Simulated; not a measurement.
# RhMn3N, a composed functional: a self-consistent calculation at fixed positions

Program: an electronic-structure code (development build), plane waves with its own PAW datasets. The cell is strained, with displaced atoms. It was generated, and needn't be a real material.

## Input

Lengths are in Å, energies in eV and positions fractional. Keys for the starting density, mixing and convergence are left out.

```yaml
crystal:
  lattice:
    - [3.906332, 0.000535, 0.001405]
    - [0.000535, 3.905262, -0.002734]
    - [0.001405, -0.002734, 3.892673]
  atoms:
    - { symbol: Rh, position: [0.955675, 0.045402, 0.987171] }
    - { symbol: Mn, position: [0.024475, 0.502035, 0.540246] }
    - { symbol: Mn, position: [0.503197, 0.013372, 0.490314] }
    - { symbol: Mn, position: [0.465392, 0.513091, 0.046025] }
    - { symbol: "N", position: [0.534167, 0.512322, 0.516405] }
kpoints:
  mp_grid: { grid: [5, 5, 5], shift: [0.5, 0.5, 0.0] }
magnetization:
  spin_polarized: false
scf:
  occupations: { method: fermi_dirac }
  lower_state_search: "off"
hamiltonian:
  pseudopotentials: { kind: paw }
  xc:
    exchange: { pbe: { weight: 1.0, kappa: 1.138, mu: 0.2531 } }
    correlation: lda
basis:
  ecutwfc: 420
```

## Result

- Free energy: -18696.8783 eV per cell, -3739.3757 eV per atom (its zero depends on the PAW datasets)
- Energy extrapolated to zero smearing: -18696.7465 eV per cell
- Valence electrons: 67
- k-points at the start of the run: 63
- Spin: not polarised

Electrons near each atom are the smooth valence density's integral over a sphere (radii in Å: Rh 1.40, Mn 1.40, N 1.02). The spheres may overlap, only waves up to 11 Å⁻¹ are summed, and the values aren't ionic charges.

| Atom | Electrons |
|---|---|
| Rh 1 | 16.27 |
| Mn 2 | 15.03 |
| Mn 3 | 14.98 |
| Mn 4 | 15.04 |
| N 5 | 5.21 |

Long-wave Fourier components of the smooth valence density, as its integral over the cell times exp(-iG·r), in electrons:

| h k l | d, Å | Re | Im |
|---|---|---|---|
| 1 0 0 | 3.906 | -3.25 | 0.18 |
| 0 1 0 | 3.905 | -3.49 | -3.20 |
| 0 0 1 | 3.893 | -3.10 | 0.27 |
| 1 1 0 | 2.762 | 3.16 | 3.04 |
| 1 -1 0 | 2.761 | 1.29 | 8.61 |
| 0 1 -1 | 2.759 | 2.57 | -1.76 |
| 1 0 1 | 2.758 | 3.21 | 7.59 |
| 1 0 -1 | 2.756 | 4.25 | -5.03 |
| 0 1 1 | 2.755 | 3.26 | -1.35 |
| 1 -1 1 | 2.254 | 28.3 | 3.26 |
| 1 1 -1 | 2.253 | 29.7 | 2.62 |
| 1 1 1 | 2.252 | 29.9 | -3.51 |
| 1 -1 -1 | 2.251 | 28.2 | 9.40 |
| 2 0 0 | 1.953 | 28.2 | 3.07 |

This state isn't known to be the ground state.
